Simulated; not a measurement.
# Tl3Sb3Er3, r2SCAN: a self-consistent calculation at fixed positions

Program: an electronic-structure code (development build), plane waves with its own PAW datasets. The cell is a known structure type with other elements put in, at an estimated volume. It was generated, and needn't be a real material.

## Input

Lengths are in Å, energies in eV and positions fractional. Keys for the starting density, mixing and convergence are left out.

```yaml
crystal:
  lattice:
    - [3.935834, 6.817062, 0.0]
    - [-3.935834, 6.817062, 0.0]
    - [0.0, 0.0, 4.642289]
  atoms:
    - { symbol: Tl, position: [0.2498, 0.7502, 0.5] }
    - { symbol: Tl, position: [0.7502, 0.0, 0.5] }
    - { symbol: Tl, position: [0.0, 0.2498, 0.5] }
    - { symbol: Sb, position: [0.0, 0.0, 0.0] }
    - { symbol: Sb, position: [0.3333, 0.3334, 0.5] }
    - { symbol: Sb, position: [0.6667, 0.6666, 0.5] }
    - { symbol: Er, position: [0.5825, 0.4175, 0.0] }
    - { symbol: Er, position: [0.4175, 0.0, 0.0] }
    - { symbol: Er, position: [0.0, 0.5825, 0.0] }
kpoints:
  mp_grid: { grid: [3, 3, 4], shift: [0.0, 0.0, 0.5] }
magnetization:
  spin_polarized: false
scf:
  occupations: { method: fermi_dirac }
hamiltonian:
  pseudopotentials: { kind: paw }
  xc: r2scan
basis:
  ecutwfc: 500
```

## Result

- Free energy: -90167.4548 eV per cell, -10018.6061 eV per atom (its zero depends on the PAW datasets)
- Energy extrapolated to zero smearing: -90166.8365 eV per cell
- Valence electrons: 150
- k-points at the start of the run: 18 (the crystal's symmetry wasn't imposed)
- Spin: not polarised

Electrons near each atom are the smooth valence density's integral over a sphere (radii in Å: Tl 1.40, Sb 1.40, Er 1.40). The spheres may overlap, only waves up to 11 Å⁻¹ are summed, and the values aren't ionic charges.

| Atom | Electrons |
|---|---|
| Tl 1 | 11.41 |
| Tl 2 | 11.41 |
| Tl 3 | 11.41 |
| Sb 4 | 13.18 |
| Sb 5 | 13.23 |
| Sb 6 | 13.23 |
| Er 7 | 19.93 |
| Er 8 | 19.93 |
| Er 9 | 19.93 |

Long-wave Fourier components of the smooth valence density, as its integral over the cell times exp(-iG·r), in electrons:

| h k l | d, Å | Re | Im |
|---|---|---|---|
| 0 1 0 | 6.817 | -3.32 | 0.00 |
| 1 0 0 | 6.817 | -3.30 | 0.00 |
| 1 1 0 | 6.817 | -3.30 | 0.00 |
| 0 0 1 | 4.642 | 12.7 | -0.01 |
| 1 -1 0 | 3.936 | 3.00 | -13.6 |
| 1 2 0 | 3.936 | 3.00 | -13.6 |
| 2 1 0 | 3.936 | 3.00 | 13.6 |
| 0 1 1 | 3.837 | 0.40 | 0.00 |
| 0 1 -1 | 3.837 | 0.40 | 0.00 |
| 1 0 1 | 3.837 | 0.38 | 0.00 |
| 1 0 -1 | 3.837 | 0.38 | 0.00 |
| 1 1 1 | 3.837 | 0.38 | 0.00 |
| 1 1 -1 | 3.837 | 0.38 | 0.00 |
| 0 2 0 | 3.409 | 23.7 | 0.00 |

This state isn't known to be the ground state.
